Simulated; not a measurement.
# ZnI2, r2SCAN: a self-consistent calculation at fixed positions

Program: an electronic-structure code (development build), plane waves with its own PAW datasets. The cell matches entry 9009137 of the Crystallography Open Database, at 1.015 times its volume per atom.

## Input

Lengths are in Å, energies in eV and positions fractional. Keys for the starting density, mixing and convergence are left out.

```yaml
crystal:
  lattice:
    - [4.27157, 0.0, 0.0]
    - [-2.135785, 3.69929, 0.0]
    - [-2.135785, 1.233097, 7.203043]
  atoms:
    - { symbol: Zn, position: [0.0, 0.0, 0.0] }
    - { symbol: I, position: [0.25, 0.75, 0.75] }
    - { symbol: I, position: [0.75, 0.25, 0.25] }
kpoints:
  mp_grid: { grid: [5, 5, 3], shift: [0.0, 0.0, 0.5] }
magnetization:
  spin_polarized: false
scf:
  occupations: { method: fermi_dirac }
  lower_state_search: "off"
hamiltonian:
  pseudopotentials: { kind: paw }
  xc: r2scan
basis:
  ecutwfc: 500
```

## Result

- Free energy: -18383.0662 eV per cell, -6127.6887 eV per atom (its zero depends on the PAW datasets)
- Energy extrapolated to zero smearing: -18383.0662 eV per cell
- Valence electrons: 46
- k-points at the start of the run: 24
- Spin: not polarised

Electrons near each atom are the smooth valence density's integral over a sphere (radii in Å: Zn 1.40, I 1.40). The spheres may overlap, only waves up to 11 Å⁻¹ are summed, and the values aren't ionic charges.

| Atom | Electrons |
|---|---|
| Zn 1 | 10.67 |
| I 2 | 15.03 |
| I 3 | 15.03 |

Long-wave Fourier components of the smooth valence density, as the integral over the cell of the density times exp(-iG·r), in electrons:

| h k l | d, Å | Re | Im |
|---|---|---|---|
| 0 0 1 | 7.203 | 11.0 | 0.00 |
| 0 1 0 | 3.646 | 9.11 | 0.00 |
| 1 -1 -1 | 3.646 | 9.11 | 0.00 |
| 1 0 0 | 3.646 | 9.11 | 0.00 |
| 0 0 2 | 3.602 | -14.1 | 0.00 |
| 0 1 1 | 3.500 | -13.8 | 0.00 |
| 1 0 -1 | 3.500 | -13.8 | 0.00 |
| 1 -1 0 | 3.500 | -13.8 | 0.00 |
| 0 1 -1 | 3.052 | 28.9 | 0.00 |
| 1 0 1 | 3.052 | 28.9 | 0.00 |
| 1 -1 -2 | 3.052 | 28.9 | 0.00 |
| 0 1 2 | 2.810 | 7.98 | 0.00 |
| 1 -1 1 | 2.810 | 7.98 | 0.00 |
| 1 0 -2 | 2.810 | 7.98 | 0.00 |

This state isn't known to be the ground state.
